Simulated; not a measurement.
# F6AuK2, r2SCAN: a self-consistent calculation at fixed positions

Program: an electronic-structure code (development build), plane waves with its own PAW datasets. The cell is a known structure type with other elements put in, then strained and with its atoms displaced. It was generated, and needn't be a real material.

## Input

Lengths are in Å, energies in eV and positions fractional. Keys for the starting density, mixing and convergence are left out.

```yaml
crystal:
  lattice:
    - [5.82935, -0.044461, 0.033304]
    - [-2.953179, 5.129329, -0.008584]
    - [0.026828, 0.007505, 4.746666]
  atoms:
    - { symbol: F, position: [0.161066, 0.85791, 0.251817] }
    - { symbol: F, position: [0.158045, 0.307317, 0.257827] }
    - { symbol: F, position: [0.695845, 0.84958, 0.250752] }
    - { symbol: F, position: [0.851454, 0.151397, 0.75108] }
    - { symbol: F, position: [0.295129, 0.154955, 0.753456] }
    - { symbol: F, position: [0.843709, 0.694683, 0.749207] }
    - { symbol: Au, position: [0.996659, 0.005025, 0.995678] }
    - { symbol: K, position: [0.333612, 0.668798, 0.732729] }
    - { symbol: K, position: [0.664731, 0.331413, 0.261016] }
kpoints:
  mp_grid: { grid: [4, 4, 4], shift: [0.0, 0.5, 0.5] }
magnetization:
  spin_polarized: false
scf:
  occupations: { method: fermi_dirac }
  lower_state_search: "off"
hamiltonian:
  pseudopotentials: { kind: paw }
  xc: r2scan
basis:
  ecutwfc: 500
```

## Result

- Free energy: -21107.1016 eV per cell, -2345.2335 eV per atom (its zero depends on the PAW datasets)
- Energy extrapolated to zero smearing: -21107.0132 eV per cell
- Valence electrons: 79
- k-points at the start of the run: 32
- Spin: not polarised

Electrons near each atom are the smooth valence density's integral over a sphere (radii in Å: F 0.96, Au 1.40, K 1.40). The spheres may overlap, only waves up to 11 Å⁻¹ are summed, and the values aren't ionic charges.

| Atom | Electrons |
|---|---|
| F 1 | 6.70 |
| F 2 | 6.72 |
| F 3 | 6.72 |
| F 4 | 6.75 |
| F 5 | 6.75 |
| F 6 | 6.72 |
| Au 7 | 18.61 |
| K 8 | 7.79 |
| K 9 | 7.79 |

Long-wave Fourier components of the smooth valence density, as its integral over the cell times exp(-iG·r), in electrons:

| h k l | d, Å | Re | Im |
|---|---|---|---|
| 0 1 0 | 5.107 | 19.4 | -0.76 |
| 1 -1 0 | 5.096 | 19.8 | 1.14 |
| 1 0 0 | 5.029 | 18.9 | -0.17 |
| 0 0 1 | 4.746 | 13.5 | 0.34 |
| 1 -1 1 | 3.488 | 11.0 | 1.08 |
| 0 1 1 | 3.482 | 11.4 | -0.56 |
| 1 0 1 | 3.472 | 14.3 | 1.78 |
| 0 1 -1 | 3.471 | 15.3 | -0.56 |
| 1 -1 -1 | 3.459 | 15.1 | -0.57 |
| 1 0 -1 | 3.432 | 11.6 | -0.54 |
| 1 -2 0 | 2.959 | 11.2 | 1.36 |
| 1 1 0 | 2.920 | 10.9 | -0.83 |
| 2 -1 0 | 2.914 | 11.2 | 0.67 |
| 0 2 0 | 2.553 | -8.31 | -0.27 |

This state isn't known to be the ground state.
